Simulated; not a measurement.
# Sc4Zn4, revPBE: a self-consistent calculation at fixed positions

Program: an electronic-structure code (development build), plane waves with its own PAW datasets. The cell is disordered. It was generated, and needn't be a real material.

## Input

Lengths are in Å, energies in eV and positions fractional. Keys for the starting density, mixing and convergence are left out.

```yaml
crystal:
  lattice:
    - [5.607473, -0.493006, 0.378192]
    - [0.833761, 5.887942, -0.222715]
    - [-0.03469, 0.474473, 4.650532]
  atoms:
    - { symbol: Sc, position: [0.385202, 0.86446, 0.314024] }
    - { symbol: Sc, position: [0.541824, 0.107313, 0.794788] }
    - { symbol: Sc, position: [0.673148, 0.574579, 0.888573] }
    - { symbol: Sc, position: [0.863272, 0.129483, 0.271144] }
    - { symbol: Zn, position: [0.059598, 0.526756, 0.329188] }
    - { symbol: Zn, position: [0.114234, 0.353369, 0.847513] }
    - { symbol: Zn, position: [0.505004, 0.434384, 0.403467] }
    - { symbol: Zn, position: [0.018527, 0.831321, 0.683864] }
kpoints:
  mp_grid: { grid: [3, 3, 4], shift: [0.0, 0.0, 0.0] }
magnetization:
  spin_polarized: false
scf:
  occupations: { method: tetrahedron }
  lower_state_search: "off"
hamiltonian:
  pseudopotentials: { kind: paw }
  xc: revpbe
basis:
  ecutwfc: 420
```

## Result

- Free energy: -21845.5194 eV per cell, -2730.6899 eV per atom (its zero depends on the PAW datasets)
- Valence electrons: 92
- k-points at the start of the run: 19
- Spin: not polarised

Electrons near each atom are the smooth valence density's integral over a sphere (radii in Å: Sc 1.40, Zn 1.40). The spheres may overlap, only waves up to 11 Å⁻¹ are summed, and the values aren't ionic charges.

| Atom | Electrons |
|---|---|
| Sc 1 | 9.65 |
| Sc 2 | 9.71 |
| Sc 3 | 9.63 |
| Sc 4 | 9.63 |
| Zn 5 | 11.37 |
| Zn 6 | 11.31 |
| Zn 7 | 11.53 |
| Zn 8 | 11.32 |

Long-wave Fourier components of the smooth valence density, as its integral over the cell times exp(-iG·r), in electrons:

| h k l | d, Å | Re | Im |
|---|---|---|---|
| 0 1 0 | 5.933 | -10.4 | -3.09 |
| 1 0 0 | 5.628 | 3.94 | -0.43 |
| 0 0 1 | 4.660 | -7.10 | 0.30 |
| 1 1 0 | 4.183 | 0.23 | 5.59 |
| 1 -1 0 | 3.990 | -5.62 | -0.30 |
| 0 1 1 | 3.776 | 0.22 | -1.14 |
| 1 0 1 | 3.676 | -0.95 | 8.26 |
| 0 1 -1 | 3.563 | 0.42 | -9.78 |
| 1 0 -1 | 3.509 | 2.50 | 1.55 |
| 1 1 1 | 3.240 | -18.1 | -20.6 |
| 1 -1 -1 | 3.041 | -10.0 | -5.00 |
| 1 -1 1 | 3.021 | 13.1 | 16.2 |
| 1 1 -1 | 3.000 | -6.11 | 0.69 |
| 0 2 0 | 2.966 | 10.7 | 7.57 |

This state isn't known to be the ground state.
